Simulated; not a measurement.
# Te2Cs4O6, r2SCAN: a self-consistent calculation at fixed positions

Program: an electronic-structure code (development build), plane waves with its own PAW datasets. The cell is a known structure type with other elements put in, at an estimated volume. It was generated, and needn't be a real material.

## Input

Lengths are in Å, energies in eV and positions fractional. Keys for the starting density, mixing and convergence are left out.

```yaml
crystal:
  lattice:
    - [0.0, 6.497557, 0.0]
    - [5.635227, -3.248778, 0.0]
    - [0.0, 0.0, -7.510293]
  atoms:
    - { symbol: Te, position: [0.34, 0.68, 0.648] }
    - { symbol: Te, position: [0.66, 0.32, 0.352] }
    - { symbol: Cs, position: [0.666, 0.332, 0.875] }
    - { symbol: Cs, position: [0.334, 0.668, 0.125] }
    - { symbol: O, position: [0.766, 0.532, 0.546] }
    - { symbol: O, position: [0.234, 0.468, 0.454] }
    - { symbol: Cs, position: [0.0, 0.0, 0.5] }
    - { symbol: Cs, position: [0.0, 0.0, 0.0] }
    - { symbol: O, position: [0.19, 0.81, 0.781] }
    - { symbol: O, position: [0.38, 0.19, 0.219] }
    - { symbol: O, position: [0.81, 0.19, 0.219] }
    - { symbol: O, position: [0.62, 0.81, 0.781] }
kpoints:
  mp_grid: { grid: [3, 3, 3], shift: [0.0, 0.0, 0.5] }
magnetization:
  spin_polarized: false
scf:
  occupations: { method: gaussian, width: 0.2476 }
  lower_state_search: "off"
hamiltonian:
  pseudopotentials: { kind: paw }
  xc: r2scan
basis:
  ecutwfc: 500
```

## Result

- Free energy: -40140.6891 eV per cell, -3345.0574 eV per atom (its zero depends on the PAW datasets)
- Energy extrapolated to zero smearing: -40140.5608 eV per cell
- Valence electrons: 104
- k-points at the start of the run: 10
- Spin: not polarised

Electrons near each atom are the smooth valence density's integral over a sphere (radii in Å: Te 1.40, Cs 1.40, O 0.95). The spheres may overlap, only waves up to 11 Å⁻¹ are summed, and the values aren't ionic charges.

| Atom | Electrons |
|---|---|
| Te 1 | 14.83 |
| Te 2 | 14.83 |
| Cs 3 | 6.71 |
| Cs 4 | 6.71 |
| O 5 | 5.67 |
| O 6 | 5.67 |
| Cs 7 | 6.75 |
| Cs 8 | 6.76 |
| O 9 | 5.71 |
| O 10 | 5.71 |
| O 11 | 5.71 |
| O 12 | 5.71 |

Long-wave Fourier components of the smooth valence density, as the integral over the cell of the density times exp(-iG·r), in electrons:

| h k l | d, Å | Re | Im |
|---|---|---|---|
| 0 0 1 | 7.510 | -13.5 | 0.00 |
| 0 1 0 | 5.635 | -7.40 | 0.00 |
| 1 0 0 | 5.629 | -10.8 | 0.00 |
| 1 -1 0 | 5.629 | -10.8 | 0.00 |
| 0 1 1 | 4.508 | -17.4 | 0.00 |
| 0 1 -1 | 4.508 | 45.6 | 0.00 |
| 1 0 1 | 4.504 | 11.3 | 0.00 |
| 1 0 -1 | 4.504 | -7.18 | 0.00 |
| 1 -1 1 | 4.504 | -7.18 | 0.00 |
| 1 -1 -1 | 4.504 | 11.3 | 0.00 |
| 0 0 2 | 3.755 | -7.80 | 0.00 |
| 1 1 0 | 3.252 | 31.4 | 0.00 |
| 1 -2 0 | 3.252 | 31.4 | 0.00 |
| 2 -1 0 | 3.249 | 26.0 | 0.00 |

This state isn't known to be the ground state.
